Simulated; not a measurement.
# Ge2Ce2Se2, r2SCAN: a self-consistent calculation at fixed positions

Program: an electronic-structure code (development build), plane waves with its own PAW datasets. The cell is a known structure type with other elements put in, then strained and with its atoms displaced. It was generated, and needn't be a real material.

## Input

Lengths are in Å, energies in eV and positions fractional. Keys for the starting density, mixing and convergence are left out.

```yaml
crystal:
  lattice:
    - [3.90536, -0.014425, 0.025052]
    - [-0.014425, 3.943885, 0.007228]
    - [0.055943, 0.01614, 8.767473]
  atoms:
    - { symbol: Ge, position: [0.958228, 0.950118, 0.019072] }
    - { symbol: Ge, position: [0.557924, 0.537824, 0.014462] }
    - { symbol: Ce, position: [0.009963, 0.514886, 0.241904], spin: 1.0 }
    - { symbol: Ce, position: [0.542881, 0.938858, 0.744063], spin: 1.0 }
    - { symbol: Se, position: [0.032462, 0.568987, 0.638697] }
    - { symbol: Se, position: [0.46208, 0.982754, 0.409225] }
kpoints:
  mp_grid: { grid: [5, 5, 2], shift: [0.0, 0.5, 0.0] }
magnetization:
  spin_polarized: true
scf:
  occupations: { method: fermi_dirac, width: 0.0451 }
hamiltonian:
  pseudopotentials: { kind: paw }
  xc: r2scan
basis:
  ecutwfc: 500
```

## Result

- Free energy: -32746.7996 eV per cell, -5457.7999 eV per atom (its zero depends on the PAW datasets)
- Energy extrapolated to zero smearing: -32746.7981 eV per cell
- Valence electrons: 84
- k-points at the start of the run: 26
- Spin: collinear, with every site's spin moment under 0.01 μB

Electrons near each atom are the smooth valence density's integral over a sphere (radii in Å: Ge 1.40, Ce 1.40, Se 1.40). The spheres may overlap, only waves up to 11 Å⁻¹ are summed, and the values aren't ionic charges.

| Atom | Electrons |
|---|---|
| Ge 1 | 13.32 |
| Ge 2 | 13.32 |
| Ce 3 | 9.45 |
| Ce 4 | 9.45 |
| Se 5 | 15.29 |
| Se 6 | 15.08 |

Long-wave Fourier components of the smooth valence density, as its integral over the cell times exp(-iG·r), in electrons:

| h k l | d, Å | Re | Im |
|---|---|---|---|
| 0 0 1 | 8.767 | 4.01 | 0.62 |
| 0 0 2 | 4.383 | 11.2 | -7.12 |
| 0 1 0 | 3.944 | 0.41 | 15.9 |
| 1 0 0 | 3.905 | 0.66 | 2.66 |
| 0 1 1 | 3.602 | -8.18 | -2.55 |
| 0 1 -1 | 3.592 | 0.39 | 5.29 |
| 1 0 1 | 3.584 | 2.22 | 14.1 |
| 1 0 -1 | 3.550 | 4.04 | 6.73 |
| 0 1 2 | 2.937 | 10.9 | 21.8 |
| 1 0 2 | 2.934 | -4.69 | -16.5 |
| 0 1 -2 | 2.926 | 1.36 | -16.4 |
| 0 0 3 | 2.922 | 28.4 | -11.2 |
| 1 0 -2 | 2.897 | -7.54 | 24.7 |
| 1 -1 0 | 2.785 | -8.81 | -3.13 |

This state isn't known to be the ground state. An open f shell has many self-consistent states, and a run often ends in a higher one.
